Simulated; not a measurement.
# Sm3Ge4Lu4, PBE: a self-consistent calculation at fixed positions

Program: an electronic-structure code (development build), plane waves with its own PAW datasets. The cell is disordered. It was generated, and needn't be a real material.

## Input

Lengths are in Å, energies in eV and positions fractional. Keys for the starting density, mixing and convergence are left out.

```yaml
crystal:
  lattice:
    - [5.315361, -0.540482, 0.092888]
    - [-1.083816, 7.115435, 0.495841]
    - [1.231735, 0.304657, 7.284461]
  atoms:
    - { symbol: Sm, position: [0.250914, 0.550803, 0.403239] }
    - { symbol: Sm, position: [0.720718, 0.350078, 0.254288] }
    - { symbol: Sm, position: [0.230553, 0.649369, 0.828315] }
    - { symbol: Ge, position: [0.303406, 0.351989, 0.06905] }
    - { symbol: Ge, position: [0.783835, 0.773179, 0.780392] }
    - { symbol: Ge, position: [0.784378, 0.712647, 0.42243] }
    - { symbol: Ge, position: [0.853957, 0.749366, 0.093618] }
    - { symbol: Lu, position: [0.949306, 0.131582, 0.890387] }
    - { symbol: Lu, position: [0.215988, 0.990159, 0.520003] }
    - { symbol: Lu, position: [0.542162, 0.325932, 0.697502] }
    - { symbol: Lu, position: [0.352001, 0.979314, 0.090167] }
kpoints:
  mp_grid: { grid: [4, 3, 3], shift: [0.0, 0.0, 0.5] }
magnetization:
  spin_polarized: false
scf:
  occupations: { method: fermi_dirac }
  lower_state_search: "off"
hamiltonian:
  pseudopotentials: { kind: paw }
  xc: pbe
basis:
  ecutwfc: 420
```

## Result

- Free energy: -100830.2521 eV per cell, -9166.3866 eV per atom (its zero depends on the PAW datasets)
- Energy extrapolated to zero smearing: -100829.1238 eV per cell
- Valence electrons: 204
- k-points at the start of the run: 19
- Spin: not polarised

Electrons near each atom are the smooth valence density's integral over a sphere (radii in Å: Sm 1.40, Ge 1.40, Lu 1.40). The spheres may overlap, only waves up to 11 Å⁻¹ are summed, and the values aren't ionic charges.

| Atom | Electrons |
|---|---|
| Sm 1 | 13.83 |
| Sm 2 | 13.88 |
| Sm 3 | 13.92 |
| Ge 4 | 13.19 |
| Ge 5 | 13.19 |
| Ge 6 | 13.11 |
| Ge 7 | 13.25 |
| Lu 8 | 23.06 |
| Lu 9 | 22.96 |
| Lu 10 | 22.93 |
| Lu 11 | 23.01 |

Long-wave Fourier components of the smooth valence density, as its integral over the cell times exp(-iG·r), in electrons:

| h k l | d, Å | Re | Im |
|---|---|---|---|
| 0 0 1 | 7.210 | 15.3 | 11.3 |
| 0 1 0 | 6.926 | 12.0 | -0.65 |
| 0 1 1 | 5.367 | 23.0 | -5.06 |
| 1 0 0 | 5.065 | -0.91 | -16.7 |
| 1 -1 0 | 4.738 | 22.4 | -38.2 |
| 0 1 -1 | 4.691 | 4.36 | -14.6 |
| 1 0 1 | 4.617 | 2.69 | 6.13 |
| 1 -1 1 | 4.158 | -10.1 | 38.5 |
| 1 0 -1 | 3.792 | 13.7 | -0.41 |
| 1 -1 -1 | 3.787 | 7.84 | 8.33 |
| 1 1 0 | 3.649 | 9.93 | 1.33 |
| 0 0 2 | 3.605 | 9.91 | -1.48 |
| 1 1 1 | 3.588 | -23.9 | 28.3 |
| 0 2 0 | 3.463 | -6.78 | 6.09 |

This state isn't known to be the ground state.
